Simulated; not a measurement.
# NaBeH3, PBE0: a self-consistent calculation at fixed positions

Program: an electronic-structure code (development build), plane waves with its own PAW datasets. The cell matches entry 4343940 of the Crystallography Open Database, at 1.046 times its volume per atom.

## Input

Lengths are in Å, energies in eV and positions fractional. Keys for the starting density, mixing and convergence are left out.

```yaml
crystal:
  lattice:
    - [3.315922, 0.0, 0.0]
    - [0.0, 3.315922, 0.0]
    - [0.0, 0.0, 3.315922]
  atoms:
    - { symbol: Na, position: [0.5, 0.5, 0.5] }
    - { symbol: Be, position: [0.0, 0.0, 0.0] }
    - { symbol: H, position: [0.0, 0.0, 0.5] }
    - { symbol: H, position: [0.5, 0.0, 0.0] }
    - { symbol: H, position: [0.0, 0.5, 0.0] }
kpoints:
  mp_grid: { grid: [4, 4, 4], shift: [0, 0, 0] }
magnetization:
  spin_polarized: false
scf:
  occupations: { method: fermi_dirac }
hamiltonian:
  pseudopotentials: { kind: paw }
  xc: pbe0
basis:
  ecutwfc: 420
```

## Result

The hybrid ran on the mesh above. Its free energy and density were then corrected to a 5×5×5 mesh, by adding the change that a PBE run showed between the two meshes.

- Free energy: -1627.6948 eV per cell, -325.5390 eV per atom (its zero depends on the PAW datasets)
- Valence electrons: 14
- k-points at the start of the run: 10
- Spin: not polarised

Electrons near each atom are the smooth valence density's integral over a sphere (radii in Å: Na 1.40, Be 1.31, H 0.66). The spheres may overlap, only waves up to 11 Å⁻¹ are summed, and the values aren't ionic charges.

| Atom | Electrons |
|---|---|
| Na 1 | 8.44 |
| Be 2 | 2.11 |
| H 3 | 0.71 |
| H 4 | 0.71 |
| H 5 | 0.71 |

Long-wave Fourier components of the smooth valence density, as its integral over the cell times exp(-iG·r), in electrons:

| h k l | d, Å | Re | Im |
|---|---|---|---|
| 0 0 1 | 3.316 | -5.47 | 0.00 |
| 0 1 0 | 3.316 | -5.47 | 0.00 |
| 1 0 0 | 3.316 | -5.47 | 0.00 |
| 0 1 1 | 2.345 | 5.47 | 0.00 |
| 0 1 -1 | 2.345 | 5.47 | 0.00 |
| 1 0 1 | 2.345 | 5.47 | 0.00 |
| 1 0 -1 | 2.345 | 5.47 | 0.00 |
| 1 1 0 | 2.345 | 5.47 | 0.00 |
| 1 -1 0 | 2.345 | 5.47 | 0.00 |
| 1 1 1 | 1.914 | -6.54 | 0.00 |
| 1 1 -1 | 1.914 | -6.54 | 0.00 |
| 1 -1 1 | 1.914 | -6.54 | 0.00 |
| 1 -1 -1 | 1.914 | -6.54 | 0.00 |
| 0 0 2 | 1.658 | 5.52 | 0.00 |

This state isn't known to be the ground state.
